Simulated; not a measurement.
# Pd2Rb4Br12, r2SCAN: a self-consistent calculation at fixed positions

Program: an electronic-structure code (development build), plane waves with its own PAW datasets. The cell is strained, with displaced atoms. It was generated, and needn't be a real material.

## Input

Lengths are in Å, energies in eV and positions fractional. Keys for the starting density, mixing and convergence are left out.

```yaml
crystal:
  lattice:
    - [-4.826297, 10.430743, 5.21751]
    - [4.990096, 0.146037, 5.089235]
    - [5.093431, 5.327587, 0.042703]
  atoms:
    - { symbol: Pd, position: [0.993906, 0.993872, 0.01825] }
    - { symbol: Pd, position: [0.495654, 0.475333, 0.999394] }
    - { symbol: Rb, position: [0.130729, 0.364148, 0.250705] }
    - { symbol: Rb, position: [0.627116, 0.862223, 0.297876] }
    - { symbol: Rb, position: [0.387831, 0.084255, 0.696283] }
    - { symbol: Rb, position: [0.901539, 0.621513, 0.724873] }
    - { symbol: Br, position: [0.377361, 0.621941, 0.223793] }
    - { symbol: Br, position: [0.87211, 0.139043, 0.220007] }
    - { symbol: Br, position: [0.119717, 0.874814, 0.234383] }
    - { symbol: Br, position: [0.618415, 0.373948, 0.25164] }
    - { symbol: Br, position: [0.118792, 0.861985, 0.748859] }
    - { symbol: Br, position: [0.628083, 0.370316, 0.780152] }
    - { symbol: Br, position: [0.380907, 0.606432, 0.752827] }
    - { symbol: Br, position: [0.858868, 0.146876, 0.76317] }
    - { symbol: Br, position: [0.120319, 0.382518, 0.749383] }
    - { symbol: Br, position: [0.639053, 0.906385, 0.710871] }
    - { symbol: Br, position: [0.358987, 0.102382, 0.260142] }
    - { symbol: Br, position: [0.871683, 0.649886, 0.245488] }
kpoints:
  mp_grid: { grid: [2, 3, 3], shift: [0.0, 0.5, 0.5] }
magnetization:
  spin_polarized: false
scf:
  occupations: { method: fermi_dirac, width: 0.1119 }
  lower_state_search: "off"
hamiltonian:
  pseudopotentials: { kind: paw }
  xc: r2scan
basis:
  ecutwfc: 500
```

## Result

- Free energy: -60616.4511 eV per cell, -3367.5806 eV per atom (its zero depends on the PAW datasets)
- Energy extrapolated to zero smearing: -60616.3631 eV per cell
- Valence electrons: 156
- k-points at the start of the run: 10
- Spin: not polarised

Electrons near each atom are the smooth valence density's integral over a sphere (radii in Å: Pd 1.40, Rb 1.40, Br 1.40). The spheres may overlap, only waves up to 11 Å⁻¹ are summed, and the values aren't ionic charges.

| Atom | Electrons |
|---|---|
| Pd 1 | 17.30 |
| Pd 2 | 17.28 |
| Rb 3 | 7.45 |
| Rb 4 | 7.47 |
| Rb 5 | 7.47 |
| Rb 6 | 7.47 |
| Br 7 | 6.10 |
| Br 8 | 6.14 |
| Br 9 | 6.09 |
| Br 10 | 6.04 |
| Br 11 | 6.05 |
| Br 12 | 6.19 |
| Br 13 | 6.08 |
| Br 14 | 6.01 |
| Br 15 | 6.05 |
| Br 16 | 5.99 |
| Br 17 | 6.02 |
| Br 18 | 6.13 |

Long-wave Fourier components of the smooth valence density, as its integral over the cell times exp(-iG·r), in electrons:

| h k l | d, Å | Re | Im |
|---|---|---|---|
| 1 0 0 | 11.751 | 0.65 | 0.70 |
| 1 0 1 | 6.299 | 2.22 | -1.44 |
| 0 1 1 | 6.125 | -3.50 | -6.65 |
| 0 1 0 | 6.091 | 1.16 | -1.16 |
| 1 1 1 | 6.001 | 38.9 | 2.86 |
| 0 0 1 | 5.938 | 28.4 | -1.87 |
| 2 0 0 | 5.876 | 32.5 | 1.46 |
| 1 -1 0 | 5.780 | 27.8 | -1.66 |
| 2 0 1 | 5.231 | 25.0 | 4.48 |
| 1 1 0 | 5.099 | 24.7 | 5.09 |
| 1 -1 -1 | 4.998 | 25.8 | 7.66 |
| 2 1 1 | 4.802 | -1.98 | -2.82 |
| 1 0 -1 | 4.663 | 3.98 | 0.81 |
| 2 -1 0 | 4.593 | -1.43 | 0.06 |

This state isn't known to be the ground state.
